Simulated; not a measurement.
# TbLa2I2, PBE: a self-consistent calculation at fixed positions

Program: an electronic-structure code (development build), plane waves with its own PAW datasets. The cell is a known structure type with other elements put in, at an estimated volume. It was generated, and needn't be a real material.

## Input

Lengths are in Å, energies in eV and positions fractional. Keys for the starting density, mixing and convergence are left out.

```yaml
crystal:
  lattice:
    - [2.259852, 3.914175, 0.0]
    - [-2.259852, 3.914175, 0.0]
    - [-2.259852, 1.304722, 10.99677]
  atoms:
    - { symbol: Tb, position: [0.0, 0.0, 0.0] }
    - { symbol: La, position: [0.38516, 0.22968, 0.15558] }
    - { symbol: La, position: [0.61484, 0.77032, 0.84442] }
    - { symbol: I, position: [0.78195, 0.4361, 0.34575] }
    - { symbol: I, position: [0.21805, 0.5639, 0.65425] }
kpoints:
  mp_grid: { grid: [5, 5, 2], shift: [0.0, 0.5, 0.0] }
magnetization:
  spin_polarized: false
scf:
  occupations: { method: fermi_dirac }
  lower_state_search: "off"
hamiltonian:
  pseudopotentials: { kind: paw }
  xc: pbe
basis:
  ecutwfc: 420
```

## Result

- Free energy: -37467.2443 eV per cell, -7493.4489 eV per atom (its zero depends on the PAW datasets)
- Energy extrapolated to zero smearing: -37466.8580 eV per cell
- Valence electrons: 75
- k-points at the start of the run: 18
- Spin: not polarised

Electrons near each atom are the smooth valence density's integral over a sphere (radii in Å: Tb 1.40, La 1.40, I 1.40). The spheres may overlap, only waves up to 11 Å⁻¹ are summed, and the values aren't ionic charges.

| Atom | Electrons |
|---|---|
| Tb 1 | 17.14 |
| La 2 | 8.28 |
| La 3 | 8.28 |
| I 4 | 15.09 |
| I 5 | 15.09 |

Long-wave Fourier components of the smooth valence density, as its integral over the cell times exp(-iG·r), in electrons:

| h k l | d, Å | Re | Im |
|---|---|---|---|
| 0 0 1 | 10.997 | 11.0 | 0.00 |
| 0 0 2 | 5.498 | 0.06 | 0.00 |
| 0 1 1 | 3.887 | 10.0 | 0.00 |
| 1 0 0 | 3.887 | 10.0 | 0.00 |
| 1 1 0 | 3.887 | 10.0 | 0.00 |
| 0 1 0 | 3.808 | -7.30 | 0.00 |
| 1 0 -1 | 3.808 | -7.29 | 0.00 |
| 1 1 1 | 3.808 | -7.29 | 0.00 |
| 0 0 3 | 3.666 | 25.9 | 0.00 |
| 0 1 2 | 3.536 | 19.2 | 0.00 |
| 1 0 1 | 3.536 | 19.2 | 0.00 |
| 1 1 -1 | 3.536 | 19.2 | 0.00 |
| 0 1 -1 | 3.366 | 39.6 | 0.00 |
| 1 0 -2 | 3.366 | 39.6 | 0.00 |

This state isn't known to be the ground state.
